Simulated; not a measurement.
# Th4Pd2, PBE0: a self-consistent calculation at fixed positions

Program: an electronic-structure code (development build), plane waves with its own PAW datasets. The cell is a known structure type with other elements put in, at an estimated volume. It was generated, and needn't be a real material.

## Input

Lengths are in Å, energies in eV and positions fractional. Keys for the starting density, mixing and convergence are left out.

```yaml
crystal:
  lattice:
    - [0.0, 0.0, 5.920276]
    - [3.688186, -3.688186, 2.960138]
    - [3.688186, 3.688186, -2.960138]
  atoms:
    - { symbol: Th, position: [0.6588, 0.5, 0.8176] }
    - { symbol: Th, position: [0.1588, 0.1824, 0.5] }
    - { symbol: Th, position: [0.3412, 0.5, 0.1824] }
    - { symbol: Th, position: [0.8412, 0.8176, 0.5] }
    - { symbol: Pd, position: [0.25, 0.0, 0.0] }
    - { symbol: Pd, position: [0.75, 0.0, 0.0] }
kpoints:
  mp_grid: { grid: [3, 2, 2], shift: [0, 0, 0] }
magnetization:
  spin_polarized: false
scf:
  occupations: { method: fermi_dirac }
hamiltonian:
  pseudopotentials: { kind: paw }
  xc: pbe0
basis:
  ecutwfc: 420
```

## Result

The hybrid ran on the mesh above. Its free energy and density were then corrected to a 4×4×4 mesh, by adding the change that a PBE run showed between the two meshes.

- Free energy: -66882.2786 eV per cell, -11147.0464 eV per atom (its zero depends on the PAW datasets)
- Valence electrons: 84
- k-points at the start of the run: 6
- Spin: not polarised

Electrons near each atom are the smooth valence density's integral over a sphere (radii in Å: Th 1.40, Pd 1.40). The spheres may overlap, only waves up to 11 Å⁻¹ are summed, and the values aren't ionic charges.

| Atom | Electrons |
|---|---|
| Th 1 | 8.52 |
| Th 2 | 8.52 |
| Th 3 | 8.52 |
| Th 4 | 8.52 |
| Pd 5 | 17.42 |
| Pd 6 | 17.42 |

Long-wave Fourier components of the smooth valence density, as its integral over the cell times exp(-iG·r), in electrons:

| h k l | d, Å | Re | Im |
|---|---|---|---|
| 0 0 1 | 5.216 | 21.6 | 0.00 |
| 0 1 0 | 5.216 | 21.6 | 0.00 |
| 0 1 1 | 3.688 | 18.1 | 0.00 |
| 0 1 -1 | 3.688 | 18.1 | 0.00 |
| 2 1 -1 | 2.960 | -8.73 | 0.00 |
| 1 0 1 | 2.882 | -10.3 | 0.00 |
| 1 0 -2 | 2.882 | 10.4 | 0.00 |
| 1 1 1 | 2.882 | 10.3 | 0.00 |
| 1 1 -2 | 2.882 | -10.3 | 0.00 |
| 1 2 0 | 2.882 | -10.4 | 0.00 |
| 1 2 -1 | 2.882 | 10.3 | 0.00 |
| 1 -1 0 | 2.882 | 10.3 | 0.00 |
| 1 -1 -1 | 2.882 | -10.3 | 0.00 |
| 0 0 2 | 2.608 | 22.4 | 0.00 |

This state isn't known to be the ground state.
